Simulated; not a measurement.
# Ba2H2I2, a composed functional: a self-consistent calculation at fixed positions

Program: an electronic-structure code (development build), plane waves with its own PAW datasets. The cell is strained, with displaced atoms. It was generated, and needn't be a real material.

## Input

Lengths are in Å, energies in eV and positions fractional. Keys for the starting density, mixing and convergence are left out.

```yaml
crystal:
  lattice:
    - [4.719807, -0.032127, -0.002657]
    - [-0.032127, 4.797636, 0.071933]
    - [-0.004329, 0.117212, 7.725925]
  atoms:
    - { symbol: Ba, position: [0.992293, 0.498787, 0.187045] }
    - { symbol: Ba, position: [0.500381, 0.96425, 0.807352] }
    - { symbol: H, position: [0.994814, 0.999701, 0.99855] }
    - { symbol: H, position: [0.499706, 0.49343, 0.000759] }
    - { symbol: I, position: [0.991029, 0.499552, 0.684638] }
    - { symbol: I, position: [0.492837, 0.996998, 0.321089] }
kpoints:
  mp_grid: { grid: [2, 2, 1], shift: [0, 0, 0] }
magnetization:
  spin_polarized: false
scf:
  occupations: { method: fermi_dirac }
hamiltonian:
  pseudopotentials: { kind: paw }
  xc: { preset: r2scan0, exx: 0.369 }
basis:
  ecutwfc: 500
```

## Result

The hybrid ran on the mesh above. Its free energy and density were then corrected to a 4×4×3 mesh, by adding the change that an r2SCAN run showed between the two meshes.

- Free energy: -27026.7711 eV per cell, -4504.4619 eV per atom (its zero depends on the PAW datasets)
- Valence electrons: 56
- k-points at the start of the run: 4
- Spin: not polarised

Electrons near each atom are the smooth valence density's integral over a sphere (radii in Å: Ba 1.40, H 0.66, I 1.40). The spheres may overlap, only waves up to 11 Å⁻¹ are summed, and the values aren't ionic charges.

| Atom | Electrons |
|---|---|
| Ba 1 | 7.30 |
| Ba 2 | 7.31 |
| H 3 | 0.63 |
| H 4 | 0.63 |
| I 5 | 15.18 |
| I 6 | 15.18 |

Long-wave Fourier components of the smooth valence density, as its integral over the cell times exp(-iG·r), in electrons:

| h k l | d, Å | Re | Im |
|---|---|---|---|
| 0 0 1 | 7.723 | -4.82 | 0.34 |
| 0 1 0 | 4.796 | -0.15 | 1.51 |
| 1 0 0 | 4.720 | -0.02 | 0.50 |
| 0 1 1 | 4.130 | -1.55 | -13.1 |
| 1 0 -1 | 4.029 | 1.52 | -13.1 |
| 1 0 1 | 4.026 | -0.36 | 13.3 |
| 0 1 -1 | 4.020 | 0.25 | 13.5 |
| 0 0 2 | 3.862 | -21.2 | 0.33 |
| 1 -1 0 | 3.387 | -28.7 | -0.14 |
| 1 1 0 | 3.341 | -28.3 | -2.40 |
| 1 -1 -1 | 3.127 | 8.44 | 0.68 |
| 1 1 1 | 3.090 | 8.26 | 0.11 |
| 1 -1 1 | 3.077 | 7.13 | 0.45 |
| 0 1 2 | 3.053 | -0.24 | 19.6 |

This state isn't known to be the ground state.
